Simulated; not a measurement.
# Sn2Nb6, r2SCAN: a self-consistent calculation at fixed positions

Program: an electronic-structure code (development build), plane waves with its own PAW datasets. The cell matches entry 1523423 of the Crystallography Open Database, at 0.975 times its volume per atom.

## Input

Lengths are in Å, energies in eV and positions fractional. Keys for the starting density, mixing and convergence are left out.

```yaml
crystal:
  lattice:
    - [5.24518259, 0.0, 0.0]
    - [0.0, 5.24518259, 0.0]
    - [0.0, 0.0, 5.24518259]
  atoms:
    - { symbol: Sn, position: [0.0, 0.0, 0.0] }
    - { symbol: Sn, position: [0.5, 0.5, 0.5] }
    - { symbol: Nb, position: [0.25, 0.0, 0.5] }
    - { symbol: Nb, position: [0.5, 0.75, 0.0] }
    - { symbol: Nb, position: [0.75, 0.0, 0.5] }
    - { symbol: Nb, position: [0.5, 0.25, 0.0] }
    - { symbol: Nb, position: [0.0, 0.5, 0.75] }
    - { symbol: Nb, position: [0.0, 0.5, 0.25] }
kpoints:
  mp_grid: { grid: [4, 4, 4], shift: [0.0, 0.0, 0.0] }
magnetization:
  spin_polarized: false
scf:
  occupations: { method: tetrahedron }
  lower_state_search: "off"
hamiltonian:
  pseudopotentials: { kind: paw }
  xc: r2scan
basis:
  ecutwfc: 500
```

## Result

- Free energy: -39460.8141 eV per cell, -4932.6018 eV per atom (its zero depends on the PAW datasets)
- Valence electrons: 106
- k-points at the start of the run: 10
- Spin: not polarised

Electrons near each atom are the smooth valence density's integral over a sphere (radii in Å: Sn 1.40, Nb 1.40). The spheres may overlap, only waves up to 11 Å⁻¹ are summed, and the values aren't ionic charges.

| Atom | Electrons |
|---|---|
| Sn 1 | 12.66 |
| Sn 2 | 12.66 |
| Nb 3 | 11.48 |
| Nb 4 | 11.48 |
| Nb 5 | 11.48 |
| Nb 6 | 11.48 |
| Nb 7 | 11.48 |
| Nb 8 | 11.48 |

Long-wave Fourier components of the smooth valence density, as its integral over the cell times exp(-iG·r), in electrons:

| h k l | d, Å | Re | Im |
|---|---|---|---|
| 0 1 1 | 3.709 | 2.49 | 0.00 |
| 0 1 -1 | 3.709 | 2.49 | 0.00 |
| 1 0 1 | 3.709 | 2.49 | 0.00 |
| 1 0 -1 | 3.709 | 2.49 | 0.00 |
| 1 1 0 | 3.709 | 2.49 | 0.00 |
| 1 -1 0 | 3.709 | 2.49 | 0.00 |
| 0 0 2 | 2.623 | 25.9 | 0.00 |
| 0 2 0 | 2.623 | 25.9 | 0.00 |
| 2 0 0 | 2.623 | 25.9 | 0.00 |
| 0 1 2 | 2.346 | 19.3 | 0.00 |
| 0 1 -2 | 2.346 | 19.3 | 0.00 |
| 0 2 1 | 2.346 | -19.3 | 0.00 |
| 0 2 -1 | 2.346 | -19.3 | 0.00 |
| 1 0 2 | 2.346 | -19.3 | 0.00 |

This state isn't known to be the ground state.
